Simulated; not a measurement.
# Sb4Au5, a composed functional: a self-consistent calculation at fixed positions

Program: an electronic-structure code (development build), plane waves with its own PAW datasets. The cell is a known structure type with other elements put in, then strained and with its atoms displaced. It was generated, and needn't be a real material.

## Input

Lengths are in Å, energies in eV and positions fractional. Keys for the starting density, mixing and convergence are left out.

```yaml
crystal:
  lattice:
    - [0.003721, 3.457535, 0.032783]
    - [8.125768, -1.720184, -0.130395]
    - [1.784355, -0.065653, -7.358041]
  atoms:
    - { symbol: Sb, position: [0.538244, 0.254902, 0.939964] }
    - { symbol: Sb, position: [0.337588, 0.756657, 0.099437] }
    - { symbol: Sb, position: [0.080825, 0.990873, 0.180107] }
    - { symbol: Sb, position: [0.94507, 0.978636, 0.846671] }
    - { symbol: Au, position: [0.570769, 0.990665, 0.486472] }
    - { symbol: Au, position: [0.132741, 0.302617, 0.168863] }
    - { symbol: Au, position: [0.915501, 0.639051, 0.815493] }
    - { symbol: Au, position: [0.126689, 0.321996, 0.635363] }
    - { symbol: Au, position: [0.848466, 0.673973, 0.346342] }
kpoints:
  mp_grid: { grid: [5, 3, 3], shift: [0.5, 0.0, 0.0] }
magnetization:
  spin_polarized: false
scf:
  occupations: { method: fermi_dirac }
  lower_state_search: "off"
hamiltonian:
  pseudopotentials: { kind: paw }
  xc: { exchange: r2scan, correlation: pbesol }
basis:
  ecutwfc: 500
```

## Result

- Free energy: -91911.4739 eV per cell, -10212.3860 eV per atom (its zero depends on the PAW datasets)
- Energy extrapolated to zero smearing: -91911.4125 eV per cell
- Valence electrons: 155
- k-points at the start of the run: 23
- Spin: not polarised

Electrons near each atom are the smooth valence density's integral over a sphere (radii in Å: Sb 1.40, Au 1.40). The spheres may overlap, only waves up to 11 Å⁻¹ are summed, and the values aren't ionic charges.

| Atom | Electrons |
|---|---|
| Sb 1 | 13.42 |
| Sb 2 | 13.56 |
| Sb 3 | 13.65 |
| Sb 4 | 13.29 |
| Au 5 | 17.74 |
| Au 6 | 18.05 |
| Au 7 | 17.72 |
| Au 8 | 17.75 |
| Au 9 | 18.04 |

Long-wave Fourier components of the smooth valence density, as its integral over the cell times exp(-iG·r), in electrons:

| h k l | d, Å | Re | Im |
|---|---|---|---|
| 0 1 0 | 7.872 | 12.0 | 0.29 |
| 0 0 1 | 7.331 | 13.5 | -5.90 |
| 0 1 1 | 6.189 | 7.86 | -9.67 |
| 0 1 -1 | 4.801 | -10.4 | 4.74 |
| 0 2 0 | 3.936 | -16.9 | 1.55 |
| 0 2 1 | 3.896 | -16.4 | 7.15 |
| 0 1 2 | 3.694 | -11.8 | -6.68 |
| 0 0 2 | 3.666 | -8.87 | -1.10 |
| 1 0 0 | 3.381 | 27.6 | -3.61 |
| 1 -1 0 | 3.372 | 10.1 | -2.49 |
| 0 2 -1 | 3.155 | -17.1 | -6.79 |
| 1 -1 -1 | 3.150 | 3.92 | -9.41 |
| 1 0 1 | 3.112 | -4.50 | -8.04 |
| 0 2 2 | 3.095 | 35.8 | 20.2 |

This state isn't known to be the ground state.
